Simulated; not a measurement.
# K2H8Al2, PBE: a self-consistent calculation at fixed positions

Program: an electronic-structure code (development build), plane waves with its own PAW datasets. The cell is disordered. It was generated, and needn't be a real material.

## Input

Lengths are in Å, energies in eV and positions fractional. Keys for the starting density, mixing and convergence are left out.

```yaml
crystal:
  lattice:
    - [6.341389, -0.34556, -0.359331]
    - [-0.104141, 5.443698, 0.38945]
    - [0.637157, -0.742775, 5.362351]
  atoms:
    - { symbol: K, position: [0.036293, 0.241645, 0.728335] }
    - { symbol: K, position: [0.238584, 0.729743, 0.242814] }
    - { symbol: H, position: [0.114627, 0.745742, 0.737869] }
    - { symbol: H, position: [0.40654, 0.363444, 0.463967] }
    - { symbol: H, position: [0.891147, 0.774517, 0.844734] }
    - { symbol: H, position: [0.429721, 0.254389, 0.197593] }
    - { symbol: H, position: [0.902306, 0.972652, 0.12349] }
    - { symbol: H, position: [0.78285, 0.395509, 0.364914] }
    - { symbol: H, position: [0.561807, 0.168312, 0.435814] }
    - { symbol: H, position: [0.742344, 0.139463, 0.24487] }
    - { symbol: Al, position: [0.611953, 0.575279, 0.709764] }
    - { symbol: Al, position: [0.520583, 0.066802, 0.823756] }
kpoints:
  mp_grid: { grid: [3, 4, 4], shift: [0.5, 0.0, 0.5] }
magnetization:
  spin_polarized: false
scf:
  occupations: { method: fermi_dirac }
  lower_state_search: "off"
hamiltonian:
  pseudopotentials: { kind: paw }
  xc: pbe
basis:
  ecutwfc: 420
```

## Result

- Free energy: -4270.1985 eV per cell, -355.8499 eV per atom (its zero depends on the PAW datasets)
- Energy extrapolated to zero smearing: -4270.1565 eV per cell
- Valence electrons: 32
- k-points at the start of the run: 24
- Spin: not polarised

Electrons near each atom are the smooth valence density's integral over a sphere (radii in Å: K 1.40, H 0.66, Al 1.40). The spheres may overlap, only waves up to 11 Å⁻¹ are summed, and the values aren't ionic charges.

| Atom | Electrons |
|---|---|
| K 1 | 7.84 |
| K 2 | 7.83 |
| H 3 | 0.55 |
| H 4 | 0.56 |
| H 5 | 0.51 |
| H 6 | 0.52 |
| H 7 | 0.54 |
| H 8 | 0.55 |
| H 9 | 0.52 |
| H 10 | 0.47 |
| Al 11 | 1.74 |
| Al 12 | 1.73 |

Long-wave Fourier components of the smooth valence density, as its integral over the cell times exp(-iG·r), in electrons:

| h k l | d, Å | Re | Im |
|---|---|---|---|
| 1 0 0 | 6.329 | 4.17 | -5.85 |
| 0 1 0 | 5.431 | 0.14 | -1.50 |
| 0 0 1 | 5.427 | -1.22 | 1.32 |
| 1 -1 0 | 4.279 | -4.58 | 3.48 |
| 1 0 1 | 4.256 | -3.57 | 5.38 |
| 1 0 -1 | 3.997 | 4.70 | -5.42 |
| 1 1 0 | 3.981 | 5.86 | -1.31 |
| 0 1 -1 | 3.966 | -6.66 | 2.03 |
| 0 1 1 | 3.724 | 10.1 | 3.02 |
| 1 -1 1 | 3.522 | -4.09 | 7.31 |
| 1 1 -1 | 3.220 | -6.83 | 7.92 |
| 1 -1 -1 | 3.219 | 4.51 | -6.99 |
| 1 1 1 | 3.200 | 6.70 | -5.95 |
| 2 0 0 | 3.165 | 0.51 | -2.11 |

This state isn't known to be the ground state.
